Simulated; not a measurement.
# Sn2Zr6, revPBE: a self-consistent calculation at fixed positions

Program: an electronic-structure code (development build), plane waves with its own PAW datasets. The cell is disordered. It was generated, and needn't be a real material.

## Input

Lengths are in Å, energies in eV and positions fractional. Keys for the starting density, mixing and convergence are left out.

```yaml
crystal:
  lattice:
    - [5.250992, 0.351312, 0.993868]
    - [-0.613874, 5.963571, -0.649396]
    - [-0.998152, 0.480163, 5.981489]
  atoms:
    - { symbol: Sn, position: [0.305525, 0.684038, 0.097371] }
    - { symbol: Sn, position: [0.845452, 0.724179, 0.39643] }
    - { symbol: Zr, position: [0.886914, 0.377129, 0.074755] }
    - { symbol: Zr, position: [0.258684, 0.080832, 0.34521] }
    - { symbol: Zr, position: [0.785424, 0.854051, 0.955199] }
    - { symbol: Zr, position: [0.281032, 0.103958, 0.845578] }
    - { symbol: Zr, position: [0.75788, 0.169237, 0.566017] }
    - { symbol: Zr, position: [0.432152, 0.559955, 0.659136] }
kpoints:
  mp_grid: { grid: [4, 3, 3], shift: [0.5, 0.0, 0.5] }
magnetization:
  spin_polarized: false
scf:
  occupations: { method: fermi_dirac }
  lower_state_search: "off"
hamiltonian:
  pseudopotentials: { kind: paw }
  xc: revpbe
basis:
  ecutwfc: 420
```

## Result

- Free energy: -37191.5967 eV per cell, -4648.9496 eV per atom (its zero depends on the PAW datasets)
- Energy extrapolated to zero smearing: -37191.4433 eV per cell
- Valence electrons: 100
- k-points at the start of the run: 18
- Spin: not polarised

Electrons near each atom are the smooth valence density's integral over a sphere (radii in Å: Sn 1.40, Zr 1.40). The spheres may overlap, only waves up to 11 Å⁻¹ are summed, and the values aren't ionic charges.

| Atom | Electrons |
|---|---|
| Sn 1 | 12.53 |
| Sn 2 | 12.45 |
| Zr 3 | 10.00 |
| Zr 4 | 10.06 |
| Zr 5 | 10.11 |
| Zr 6 | 10.11 |
| Zr 7 | 10.07 |
| Zr 8 | 9.98 |

Long-wave Fourier components of the smooth valence density, as its integral over the cell times exp(-iG·r), in electrons:

| h k l | d, Å | Re | Im |
|---|---|---|---|
| 0 0 1 | 6.081 | 4.25 | -3.58 |
| 0 1 0 | 6.021 | 4.28 | 7.91 |
| 1 0 0 | 5.346 | 1.33 | 0.90 |
| 0 1 -1 | 4.299 | -11.0 | 3.11 |
| 0 1 1 | 4.258 | 6.12 | 7.30 |
| 1 -1 0 | 4.111 | 5.13 | -0.53 |
| 1 0 1 | 4.068 | 1.72 | -18.5 |
| 1 0 -1 | 3.964 | 3.21 | 2.56 |
| 1 1 0 | 3.893 | -0.02 | -4.74 |
| 1 -1 1 | 3.449 | -14.4 | 13.7 |
| 1 -1 -1 | 3.364 | -1.63 | 1.19 |
| 1 1 1 | 3.298 | -4.83 | -0.11 |
| 1 1 -1 | 3.260 | 3.54 | -11.1 |
| 0 0 2 | 3.040 | 10.8 | -0.23 |

This state isn't known to be the ground state.
